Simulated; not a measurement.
# O4K2Ni2, revPBE: a self-consistent calculation at fixed positions

Program: an electronic-structure code (development build), plane waves with its own PAW datasets. The cell is a known structure type with other elements put in, then strained and with its atoms displaced. It was generated, and needn't be a real material.

## Input

Lengths are in Å, energies in eV and positions fractional. Keys for the starting density, mixing and convergence are left out.

```yaml
crystal:
  lattice:
    - [3.824325, -0.034726, -0.014258]
    - [-0.034726, 3.924156, -0.026135]
    - [-0.029586, -0.054231, 8.111618]
  atoms:
    - { symbol: O, position: [0.699148, 0.284546, 0.978554] }
    - { symbol: O, position: [0.2682, 0.800494, 0.99072] }
    - { symbol: K, position: [0.241743, 0.284289, 0.660664] }
    - { symbol: K, position: [0.773824, 0.711014, 0.342185] }
    - { symbol: Ni, position: [0.29418, 0.238847, 0.051741], spin: 2, spin_axis: [0.44523, -0.01007, 0.89536] }
    - { symbol: Ni, position: [0.765374, 0.720984, 0.918939], spin: 2, spin_axis: [0.44914, 0.00192, -0.89346] }
    - { symbol: O, position: [0.232346, 0.278412, 0.293743] }
    - { symbol: O, position: [0.702934, 0.745786, 0.696402] }
kpoints:
  mp_grid: { grid: [5, 5, 3], shift: [0.0, 0.5, 0.5] }
magnetization:
  noncollinear: true
  spin_orbit: false
scf:
  occupations: { method: fermi_dirac, width: 0.0667 }
hamiltonian:
  pseudopotentials: { kind: paw }
  xc: revpbe
basis:
  ecutwfc: 420
```

## Result

- Free energy: -17039.4969 eV per cell, -2129.9371 eV per atom (its zero depends on the PAW datasets)
- Energy extrapolated to zero smearing: -17039.4543 eV per cell
- Valence electrons: 78
- k-points at the start of the run: 38
- Spin: spinor wavefunctions
- Total spin moment of the cell: about (0.1, 0.0, -0.7) μB

Electrons near each atom are the smooth valence density's integral over a sphere (radii in Å: O 0.95, K 1.40, Ni 1.38). The spheres may overlap, only waves up to 11 Å⁻¹ are summed, and the values aren't ionic charges. The spin moments are the program's own, under a smooth weight round each atom that overlaps its neighbours', so an atom can show some of a neighbour's spin and they needn't add up to the total.

| Atom | Electrons | Spin moment (x, y, z), μB |
|---|---|---|
| O 1 | 5.75 | 0.00, 0.00, -0.02 |
| O 2 | 5.65 | 0.01, 0.00, -0.09 |
| K 3 | 7.89 | 0.00, 0.00, 0.00 |
| K 4 | 7.89 | 0.00, 0.00, 0.00 |
| Ni 5 | 18.59 | -0.08, 0.00, 0.70 |
| Ni 6 | 18.24 | 0.14, 0.01, -1.22 |
| O 7 | 5.50 | -0.04, 0.00, 0.35 |
| O 8 | 5.56 | 0.06, 0.00, -0.51 |

Long-wave Fourier components of the smooth valence density, as its integral over the cell times exp(-iG·r), in electrons:

| h k l | d, Å | Re | Im |
|---|---|---|---|
| 0 0 1 | 8.111 | 30.4 | 3.94 |
| 0 0 2 | 4.056 | 15.9 | 5.27 |
| 0 1 0 | 3.923 | -5.04 | -0.30 |
| 1 0 0 | 3.824 | -4.50 | -0.01 |
| 0 1 -1 | 3.551 | 11.9 | -0.93 |
| 0 1 1 | 3.513 | -10.2 | -2.52 |
| 1 0 -1 | 3.469 | 6.46 | -0.52 |
| 1 0 1 | 3.449 | -16.1 | -1.79 |
| 0 1 -2 | 2.839 | 23.4 | -0.08 |
| 0 1 2 | 2.801 | -20.0 | -6.32 |
| 1 0 -2 | 2.793 | 19.1 | -7.13 |
| 1 0 2 | 2.772 | -26.5 | 1.40 |
| 1 -1 0 | 2.763 | 33.7 | -9.23 |
| 1 1 0 | 2.714 | -34.6 | -0.52 |

This state isn't known to be the ground state.
